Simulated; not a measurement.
# NbH, a composed functional: a self-consistent calculation at fixed positions

Program: an electronic-structure code (development build), plane waves with its own PAW datasets. The cell is a known structure type with other elements put in, at an estimated volume. It was generated, and needn't be a real material.

## Input

Lengths are in Å, energies in eV and positions fractional. Keys for the starting density, mixing and convergence are left out.

```yaml
crystal:
  lattice:
    - [0.0, 2.261479, 2.261479]
    - [2.261479, 0.0, 2.261479]
    - [2.261479, 2.261479, 0.0]
  atoms:
    - { symbol: Nb, position: [0.0, 0.0, 0.0] }
    - { symbol: H, position: [0.5, 0.5, 0.5] }
kpoints:
  mp_grid: { grid: [4, 4, 4], shift: [0, 0, 0] }
magnetization:
  spin_polarized: false
scf:
  occupations: { method: fermi_dirac }
hamiltonian:
  pseudopotentials: { kind: paw }
  xc: { preset: r2scan0, exx: 0.252 }
basis:
  ecutwfc: 500
```

## Result

The hybrid ran on the mesh above. Its free energy and density were then corrected to a 7×7×7 mesh, by adding the change that an r2SCAN run showed between the two meshes.

- Free energy: -4578.5756 eV per cell, -2289.2878 eV per atom (its zero depends on the PAW datasets)
- Valence electrons: 14
- k-points at the start of the run: 8
- Spin: not polarised

Electrons near each atom are the smooth valence density's integral over a sphere (radii in Å: Nb 1.40, H 0.66). The spheres may overlap, only waves up to 11 Å⁻¹ are summed, and the values aren't ionic charges.

| Atom | Electrons |
|---|---|
| Nb 1 | 11.11 |
| H 2 | 0.63 |

Long-wave Fourier components of the smooth valence density, as the integral over the cell of the density times exp(-iG·r), in electrons:

| h k l | d, Å | Re | Im |
|---|---|---|---|
| 0 0 1 | 2.611 | 5.07 | 0.00 |
| 0 1 0 | 2.611 | 5.07 | 0.00 |
| 1 0 0 | 2.611 | 5.07 | 0.00 |
| 1 1 1 | 2.611 | 5.07 | 0.00 |
| 0 1 1 | 2.261 | 4.93 | 0.00 |
| 1 0 1 | 2.261 | 4.93 | 0.00 |
| 1 1 0 | 2.261 | 4.93 | 0.00 |
| 0 1 -1 | 1.599 | 2.53 | 0.00 |
| 1 0 -1 | 1.599 | 2.53 | 0.00 |
| 1 1 2 | 1.599 | 2.53 | 0.00 |
| 1 -1 0 | 1.599 | 2.53 | 0.00 |
| 1 2 1 | 1.599 | 2.53 | 0.00 |
| 2 1 1 | 1.599 | 2.53 | 0.00 |
| 0 1 2 | 1.364 | 1.05 | 0.00 |

This state isn't known to be the ground state.
